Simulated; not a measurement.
# Cs2Ni2Cl6, a composed functional: a self-consistent calculation at fixed positions

Program: an electronic-structure code (development build), plane waves with its own PAW datasets. The cell is a slab in vacuum. It was generated, and needn't be a real material.

## Input

Lengths are in Å, energies in eV and positions fractional. Keys for the starting density, mixing and convergence are left out.

```yaml
crystal:
  lattice:
    - [7.153492, 0.0, 0.0]
    - [-3.873049, -6.352872, 0.0]
    - [0.0, 0.0, 21.48220859]
  atoms:
    - { symbol: Cs, position: [0.660861, 0.32478, 0.47386976] }
    - { symbol: Cs, position: [0.327949, 0.64275, 0.60273211] }
    - { symbol: Ni, position: [0.014157, 0.9979, 0.53265939] }
    - { symbol: Ni, position: [0.007429, 1.4e-05, 0.39567626] }
    - { symbol: Cl, position: [0.304455, 0.128489, 0.60263711] }
    - { symbol: Cl, position: [0.169918, 0.843082, 0.47483101] }
    - { symbol: Cl, position: [0.819964, 0.653939, 0.60432374] }
    - { symbol: Cl, position: [0.691755, 0.827781, 0.46914156] }
    - { symbol: Cl, position: [0.844383, 0.133913, 0.60224182] }
    - { symbol: Cl, position: [0.163902, 0.291044, 0.46897894] }
kpoints:
  mp_grid: { grid: [3, 3, 1], shift: [0.5, 0.0, 0.0] }
magnetization:
  spin_polarized: false
scf:
  occupations: { method: fermi_dirac, width: 0.0193 }
  lower_state_search: "off"
hamiltonian:
  pseudopotentials: { kind: paw }
  xc: { exchange: rpbe, correlation: pbe }
efield:
  axis: 3
  dipole_correction: true
  amplitude: 0.27
basis:
  ecutwfc: 420
```

## Result

- Free energy: -29557.7528 eV per cell, -2955.7753 eV per atom (its zero depends on the PAW datasets)
- Energy extrapolated to zero smearing: -29557.7394 eV per cell
- Valence electrons: 96
- k-points at the start of the run: 5
- Spin: not polarised

Electrons near each atom are the smooth valence density's integral over a sphere (radii in Å: Cs 1.40, Ni 1.38, Cl 1.28). The spheres may overlap, only waves up to 11 Å⁻¹ are summed, and the values aren't ionic charges.

| Atom | Electrons |
|---|---|
| Cs 1 | 6.69 |
| Cs 2 | 6.70 |
| Ni 3 | 17.39 |
| Ni 4 | 17.02 |
| Cl 5 | 6.15 |
| Cl 6 | 6.19 |
| Cl 7 | 6.12 |
| Cl 8 | 6.19 |
| Cl 9 | 6.13 |
| Cl 10 | 6.23 |

Long-wave Fourier components of the smooth valence density, as its integral over the cell times exp(-iG·r), in electrons:

| h k l | d, Å | Re | Im |
|---|---|---|---|
| 0 0 1 | 21.482 | -84.3 | 5.39 |
| 0 0 2 | 10.741 | 54.6 | -7.41 |
| 0 0 3 | 7.161 | -20.2 | 5.16 |
| 1 -1 0 | 6.356 | 36.7 | -3.36 |
| 0 1 0 | 6.353 | 35.5 | 0.11 |
| 1 0 0 | 6.108 | 34.1 | -2.41 |
| 1 -1 1 | 6.095 | -33.1 | -2.85 |
| 1 -1 -1 | 6.095 | -31.5 | 9.59 |
| 0 1 1 | 6.092 | -32.5 | -6.47 |
| 0 1 -1 | 6.092 | -30.3 | 6.76 |
| 1 0 1 | 5.875 | -29.6 | -4.09 |
| 1 0 -1 | 5.875 | -30.5 | 8.24 |
| 1 -1 2 | 5.470 | 22.0 | 5.42 |
| 1 -1 -2 | 5.470 | 19.8 | -12.1 |

This state isn't known to be the ground state.
